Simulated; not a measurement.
# Y2Ge4Rh4, PBE: a self-consistent calculation at fixed positions

Program: an electronic-structure code (development build), plane waves with its own PAW datasets. The cell is a crystal's, with a point defect. It was generated, and needn't be a real material.

## Input

Lengths are in Å, energies in eV and positions fractional. Keys for the starting density, mixing and convergence are left out.

```yaml
crystal:
  lattice:
    - [-2.088745, 2.082551, 5.211343]
    - [4.258003, 0.057231, 0.009359]
    - [0.114462, 8.404363, 0.016201]
  atoms:
    - { symbol: "Y", position: [0.973651, 0.987872, 0.98003] }
    - { symbol: "Y", position: [0.997005, 0.01746, 0.520819] }
    - { symbol: Ge, position: [0.751615, 0.372775, 0.343236] }
    - { symbol: Rh, position: [0.761073, 0.319105, 0.795638] }
    - { symbol: Ge, position: [0.234284, 0.571859, 0.202151] }
    - { symbol: Ge, position: [0.261831, 0.597717, 0.669396] }
    - { symbol: Ge, position: [0.542572, 0.250346, 0.62075] }
    - { symbol: Rh, position: [0.536741, 0.345106, 0.091874] }
    - { symbol: Rh, position: [0.510976, 0.694772, 0.863691] }
    - { symbol: Rh, position: [0.495303, 0.733449, 0.359801] }
kpoints:
  mp_grid: { grid: [4, 5, 3], shift: [0.0, 0.5, 0.0] }
magnetization:
  spin_polarized: false
scf:
  occupations: { method: fermi_dirac }
  lower_state_search: "off"
hamiltonian:
  pseudopotentials: { kind: paw }
  xc: pbe
basis:
  ecutwfc: 420
```

## Result

- Free energy: -50492.0659 eV per cell, -5049.2066 eV per atom (its zero depends on the PAW datasets)
- Energy extrapolated to zero smearing: -50491.9517 eV per cell
- Valence electrons: 146
- k-points at the start of the run: 31
- Spin: not polarised

Electrons near each atom are the smooth valence density's integral over a sphere (radii in Å: Y 1.40, Ge 1.40, Rh 1.40). The spheres may overlap, only waves up to 11 Å⁻¹ are summed, and the values aren't ionic charges.

| Atom | Electrons |
|---|---|
| Y 1 | 8.76 |
| Y 2 | 8.87 |
| Ge 3 | 13.34 |
| Rh 4 | 16.72 |
| Ge 5 | 13.33 |
| Ge 6 | 13.24 |
| Ge 7 | 13.53 |
| Rh 8 | 16.47 |
| Rh 9 | 16.47 |
| Rh 10 | 16.46 |

Long-wave Fourier components of the smooth valence density, as its integral over the cell times exp(-iG·r), in electrons:

| h k l | d, Å | Re | Im |
|---|---|---|---|
| 0 0 1 | 7.783 | -1.20 | 5.76 |
| 1 0 1 | 5.365 | -9.20 | 3.33 |
| 1 0 0 | 5.212 | -36.9 | 11.0 |
| 0 1 0 | 3.947 | -31.6 | -5.39 |
| 1 -1 0 | 3.935 | -10.1 | 10.2 |
| 1 0 2 | 3.902 | -17.4 | -0.44 |
| 0 0 2 | 3.891 | -15.4 | 4.04 |
| 0 1 1 | 3.780 | 2.28 | 5.75 |
| 1 0 -1 | 3.729 | 3.29 | 1.21 |
| 1 -1 1 | 3.696 | 10.9 | -5.60 |
| 1 -1 -1 | 3.353 | 9.76 | 1.97 |
| 0 1 -1 | 3.308 | -8.95 | -5.86 |
| 0 1 2 | 3.031 | 6.32 | 0.49 |
| 1 -1 2 | 2.950 | 9.67 | -12.9 |

This state isn't known to be the ground state.
